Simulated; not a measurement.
# As2S2Mo2, PBE: a self-consistent calculation at fixed positions

Program: an electronic-structure code (development build), plane waves with its own PAW datasets. The cell is a known structure type with other elements put in, then strained and with its atoms displaced. It was generated, and needn't be a real material.

## Input

Lengths are in Å, energies in eV and positions fractional. Keys for the starting density, mixing and convergence are left out.

```yaml
crystal:
  lattice:
    - [3.649823, -0.098327, 0.023392]
    - [-0.098327, 3.640459, 0.074048]
    - [0.04926, 0.155933, 7.672737]
  atoms:
    - { symbol: As, position: [0.038993, 0.974836, 0.996708] }
    - { symbol: As, position: [0.532219, 0.513828, 0.021794] }
    - { symbol: S, position: [0.590908, 0.969309, 0.622072] }
    - { symbol: S, position: [0.033992, 0.465508, 0.348624] }
    - { symbol: Mo, position: [0.526511, 0.007843, 0.307187], spin: 2, spin_axis: [1.0, 0.0, 0.0] }
    - { symbol: Mo, position: [0.95707, 0.490378, 0.704276], spin: 2, spin_axis: [-0.5, 0.86602, 0.0] }
kpoints:
  mp_grid: { grid: [5, 5, 3], shift: [0.5, 0.0, 0.5] }
magnetization:
  noncollinear: true
  spin_orbit: false
scf:
  occupations: { method: fermi_dirac, width: 0.0365 }
hamiltonian:
  pseudopotentials: { kind: paw }
  xc: pbe
basis:
  ecutwfc: 420
```

## Result

- Free energy: -21426.9038 eV per cell, -3571.1506 eV per atom (its zero depends on the PAW datasets)
- Energy extrapolated to zero smearing: -21426.8918 eV per cell
- Valence electrons: 70
- k-points at the start of the run: 38
- Spin: spinor wavefunctions
- Total spin moment of the cell: about (-0.1, 1.0, 0.0) μB

Electrons near each atom are the smooth valence density's integral over a sphere (radii in Å: As 1.40, S 1.32, Mo 1.40). The spheres may overlap, only waves up to 11 Å⁻¹ are summed, and the values aren't ionic charges. The spin moments are the program's own, under a smooth weight round each atom that overlaps its neighbours', so an atom can show some of a neighbour's spin and they needn't add up to the total.

| Atom | Electrons | Spin moment (x, y, z), μB |
|---|---|---|
| As 1 | 14.21 | 0.00, 0.00, 0.00 |
| As 2 | 14.23 | 0.00, 0.01, 0.00 |
| S 3 | 5.60 | -0.01, 0.04, 0.00 |
| S 4 | 5.47 | 0.00, 0.00, 0.00 |
| Mo 5 | 12.58 | -0.01, 0.11, 0.00 |
| Mo 6 | 12.56 | -0.07, 0.60, 0.00 |

Long-wave Fourier components of the smooth valence density, as its integral over the cell times exp(-iG·r), in electrons:

| h k l | d, Å | Re | Im |
|---|---|---|---|
| 0 0 1 | 7.667 | 12.8 | -1.95 |
| 0 0 2 | 3.834 | 6.38 | -1.73 |
| 1 0 0 | 3.646 | 0.15 | 4.69 |
| 0 1 0 | 3.634 | -0.06 | 1.61 |
| 0 1 1 | 3.338 | -1.83 | -7.07 |
| 1 0 1 | 3.311 | -1.53 | 10.6 |
| 1 0 -1 | 3.274 | 2.94 | -15.4 |
| 0 1 -1 | 3.233 | -0.22 | 12.5 |
| 0 1 2 | 2.693 | 2.64 | 10.0 |
| 1 0 2 | 2.661 | 1.55 | -4.10 |
| 1 -1 0 | 2.647 | 1.14 | -3.09 |
| 1 0 -2 | 2.623 | -3.26 | -1.19 |
| 0 1 -2 | 2.585 | 0.52 | -3.96 |
| 0 0 3 | 2.556 | 30.5 | -3.28 |

This state isn't known to be the ground state.
